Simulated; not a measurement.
# Ga2TbOs2, PBE: a self-consistent calculation at fixed positions

Program: an electronic-structure code (development build), plane waves with its own PAW datasets. The cell is a known structure type with other elements put in, then strained and with its atoms displaced. It was generated, and needn't be a real material.

## Input

Lengths are in Å, energies in eV and positions fractional. Keys for the starting density, mixing and convergence are left out.

```yaml
crystal:
  lattice:
    - [-0.008984, 4.37091, -0.000868]
    - [4.371908, -0.008984, -4.2e-05]
    - [2.181517, 2.18208, -5.623184]
  atoms:
    - { symbol: Ga, position: [0.35803, 0.401981, 0.229209] }
    - { symbol: Ga, position: [0.600401, 0.609153, 0.779465] }
    - { symbol: Tb, position: [0.981122, 0.005768, 0.997943] }
    - { symbol: Os, position: [0.76792, 0.299297, 0.482983] }
    - { symbol: Os, position: [0.25189, 0.726827, 0.500502] }
kpoints:
  mp_grid: { grid: [5, 5, 3], shift: [0.0, 0.0, 0.0] }
magnetization:
  spin_polarized: false
scf:
  occupations: { method: fermi_dirac }
  lower_state_search: "off"
hamiltonian:
  pseudopotentials: { kind: paw }
  xc: pbe
basis:
  ecutwfc: 420
```

## Result

- Free energy: -40273.2934 eV per cell, -8054.6587 eV per atom (its zero depends on the PAW datasets)
- Energy extrapolated to zero smearing: -40272.8003 eV per cell
- Valence electrons: 77
- k-points at the start of the run: 38
- Spin: not polarised

Electrons near each atom are the smooth valence density's integral over a sphere (radii in Å: Ga 1.40, Tb 1.40, Os 1.40). The spheres may overlap, only waves up to 11 Å⁻¹ are summed, and the values aren't ionic charges.

| Atom | Electrons |
|---|---|
| Ga 1 | 12.32 |
| Ga 2 | 12.18 |
| Tb 3 | 16.69 |
| Os 4 | 14.55 |
| Os 5 | 14.52 |

Long-wave Fourier components of the smooth valence density, as its integral over the cell times exp(-iG·r), in electrons:

| h k l | d, Å | Re | Im |
|---|---|---|---|
| 0 0 1 | 5.623 | -7.32 | -1.30 |
| 0 1 1 | 4.075 | 2.95 | 0.50 |
| 0 1 0 | 4.075 | -7.84 | 0.51 |
| 1 0 1 | 4.074 | -2.49 | 0.14 |
| 1 0 0 | 4.073 | 0.14 | -0.37 |
| 1 -1 0 | 3.097 | 11.5 | 4.54 |
| 1 1 1 | 3.085 | 12.2 | 4.10 |
| 1 0 2 | 2.846 | 18.3 | 2.21 |
| 0 1 2 | 2.846 | 19.0 | -1.06 |
| 0 1 -1 | 2.846 | 24.2 | -1.25 |
| 1 0 -1 | 2.845 | 19.1 | 2.97 |
| 0 0 2 | 2.811 | 10.9 | 2.93 |
| 1 -1 1 | 2.713 | 30.7 | 3.53 |
| 1 -1 -1 | 2.713 | 27.4 | 1.14 |

This state isn't known to be the ground state.
